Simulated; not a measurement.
# Tb2Sb2, r2SCAN +U: a self-consistent calculation at fixed positions

Program: an electronic-structure code (development build), plane waves with its own PAW datasets. The cell is a known structure type with other elements put in, at an estimated volume. It was generated, and needn't be a real material.

## Input

Lengths are in Å, energies in eV and positions fractional. Keys for the starting density, mixing and convergence are left out.

```yaml
crystal:
  lattice:
    - [6.15829682, 3.07914841, 3.07914841]
    - [3.07914841, 6.15829682, 3.07914841]
    - [3.07914841, 3.07914841, 6.15829682]
  atoms:
    - { symbol: Tb, position: [0.0, 0.0, 0.0], spin: 6.0 }
    - { symbol: Tb, position: [0.5, 0.5, 0.5], spin: -6.0 }
    - { symbol: Sb, position: [0.25, 0.25, 0.25] }
    - { symbol: Sb, position: [0.75, 0.75, 0.75] }
kpoints:
  mp_grid: { grid: [5, 5, 5], shift: [0.5, 0.5, 0.5] }
magnetization:
  spin_polarized: true
scf:
  occupations: { method: fermi_dirac, width: 0.0645 }
hamiltonian:
  pseudopotentials: { kind: paw }
  xc: r2scan
  hubbard:
    projectors: all-electron-ortho-atomic
    sites: [{ species: Tb, l: f, u_eff: 4.29 }]
basis:
  ecutwfc: 500
```

## Result

- Free energy: -32917.2135 eV per cell, -8229.3034 eV per atom (its zero depends on the PAW datasets)
- Energy extrapolated to zero smearing: -32917.2094 eV per cell
- Valence electrons: 68
- k-points at the start of the run: 19
- Spin: collinear
- Total spin moment of the cell: about 0.0 μB

Electrons near each atom are the smooth valence density's integral over a sphere (radii in Å: Tb 1.40, Sb 1.40). The spheres may overlap, only waves up to 11 Å⁻¹ are summed, and the values aren't ionic charges. The spin moments are the program's own, from other spheres that don't overlap.

| Atom | Electrons | Spin moment, μB |
|---|---|---|
| Tb 1 | 16.66 | 6.10 |
| Tb 2 | 16.66 | -6.10 |
| Sb 3 | 13.38 | 0.00 |
| Sb 4 | 13.38 | 0.00 |

Long-wave Fourier components of the smooth valence density, as its integral over the cell times exp(-iG·r), in electrons:

| h k l | d, Å | Re | Im |
|---|---|---|---|
| 0 1 1 | 3.555 | 5.34 | 0.00 |
| 1 0 1 | 3.555 | 5.34 | 0.00 |
| 1 1 0 | 3.555 | 5.34 | 0.00 |
| 2 2 2 | 3.555 | 5.34 | 0.00 |
| 1 1 2 | 3.079 | 41.6 | 0.00 |
| 1 2 1 | 3.079 | 41.6 | 0.00 |
| 2 1 1 | 3.079 | 41.6 | 0.00 |
| 1 0 -1 | 2.177 | 29.7 | 0.00 |
| 1 -1 0 | 2.177 | 29.7 | 0.00 |
| 2 3 3 | 2.177 | 29.7 | 0.00 |
| 0 1 -1 | 2.177 | 29.7 | 0.00 |
| 3 2 3 | 2.177 | 29.7 | 0.00 |
| 3 3 2 | 2.177 | 29.7 | 0.00 |
| 1 3 2 | 1.857 | 3.22 | 0.00 |

This state isn't known to be the ground state. An open f shell has many self-consistent states, and a run often ends in a higher one.
